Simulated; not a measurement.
# Na4O8Ga4, PBE: a self-consistent calculation at fixed positions

Program: an electronic-structure code (development build), plane waves with its own PAW datasets. The cell is strained, with displaced atoms. It was generated, and needn't be a real material.

## Input

Lengths are in Å, energies in eV and positions fractional. Keys for the starting density, mixing and convergence are left out.

```yaml
crystal:
  lattice:
    - [5.54091, -0.031677, -0.038127]
    - [-0.041517, 7.263649, 0.146264]
    - [-0.03674, 0.107537, 5.202629]
  atoms:
    - { symbol: Na, position: [0.558465, 0.87968, 0.000899] }
    - { symbol: Na, position: [0.441294, 0.115685, 0.515264] }
    - { symbol: Na, position: [0.931911, 0.378609, 0.502387] }
    - { symbol: Na, position: [0.05139, 0.62172, 0.002377] }
    - { symbol: O, position: [0.397077, 0.176431, 0.06638] }
    - { symbol: O, position: [0.613013, 0.830337, 0.567963] }
    - { symbol: O, position: [0.106983, 0.660688, 0.57154] }
    - { symbol: O, position: [0.893943, 0.342396, 0.063188] }
    - { symbol: O, position: [0.959551, 0.905753, 0.154443] }
    - { symbol: O, position: [0.034072, 0.071249, 0.654607] }
    - { symbol: O, position: [0.540223, 0.416826, 0.673823] }
    - { symbol: O, position: [0.450767, 0.594305, 0.155832] }
    - { symbol: Ga, position: [0.070889, 0.135344, 2.3e-05] }
    - { symbol: Ga, position: [0.935678, 0.881247, 0.507671] }
    - { symbol: Ga, position: [0.443111, 0.622001, 0.508902] }
    - { symbol: Ga, position: [0.573688, 0.370126, 0.998009] }
kpoints:
  mp_grid: { grid: [3, 3, 4], shift: [0.0, 0.0, 0.0] }
magnetization:
  spin_polarized: false
scf:
  occupations: { method: tetrahedron }
  lower_state_search: "off"
hamiltonian:
  pseudopotentials: { kind: paw }
  xc: pbe
basis:
  ecutwfc: 420
```

## Result

- Free energy: -25625.7093 eV per cell, -1601.6068 eV per atom (its zero depends on the PAW datasets)
- Valence electrons: 136
- k-points at the start of the run: 19
- Spin: not polarised

Electrons near each atom are the smooth valence density's integral over a sphere (radii in Å: Na 1.40, O 0.95, Ga 1.40). The spheres may overlap, only waves up to 11 Å⁻¹ are summed, and the values aren't ionic charges.

| Atom | Electrons |
|---|---|
| Na 1 | 8.44 |
| Na 2 | 8.41 |
| Na 3 | 8.43 |
| Na 4 | 8.51 |
| O 5 | 5.80 |
| O 6 | 5.77 |
| O 7 | 5.71 |
| O 8 | 5.76 |
| O 9 | 5.71 |
| O 10 | 5.82 |
| O 11 | 5.86 |
| O 12 | 5.69 |
| Ga 13 | 13.11 |
| Ga 14 | 13.75 |
| Ga 15 | 13.46 |
| Ga 16 | 13.90 |

Long-wave Fourier components of the smooth valence density, as the integral over the cell of the density times exp(-iG·r), in electrons:

| h k l | d, Å | Re | Im |
|---|---|---|---|
| 0 1 0 | 7.259 | -0.61 | 0.08 |
| 1 0 0 | 5.540 | 0.05 | 1.57 |
| 0 0 1 | 5.199 | 0.77 | 2.61 |
| 1 -1 0 | 4.428 | 15.9 | -0.77 |
| 1 1 0 | 4.381 | 15.7 | -0.38 |
| 0 1 1 | 4.311 | 0.29 | -20.0 |
| 0 1 -1 | 4.148 | -3.06 | -20.2 |
| 1 0 -1 | 3.817 | 0.29 | 0.31 |
| 1 0 1 | 3.766 | -0.46 | -1.43 |
| 0 2 0 | 3.629 | 0.74 | 0.83 |
| 1 -1 -1 | 3.432 | -3.08 | -8.17 |
| 1 1 1 | 3.373 | -0.98 | -5.06 |
| 1 1 -1 | 3.328 | -2.02 | -6.90 |
| 1 -1 1 | 3.313 | 0.40 | -6.17 |

This state isn't known to be the ground state.
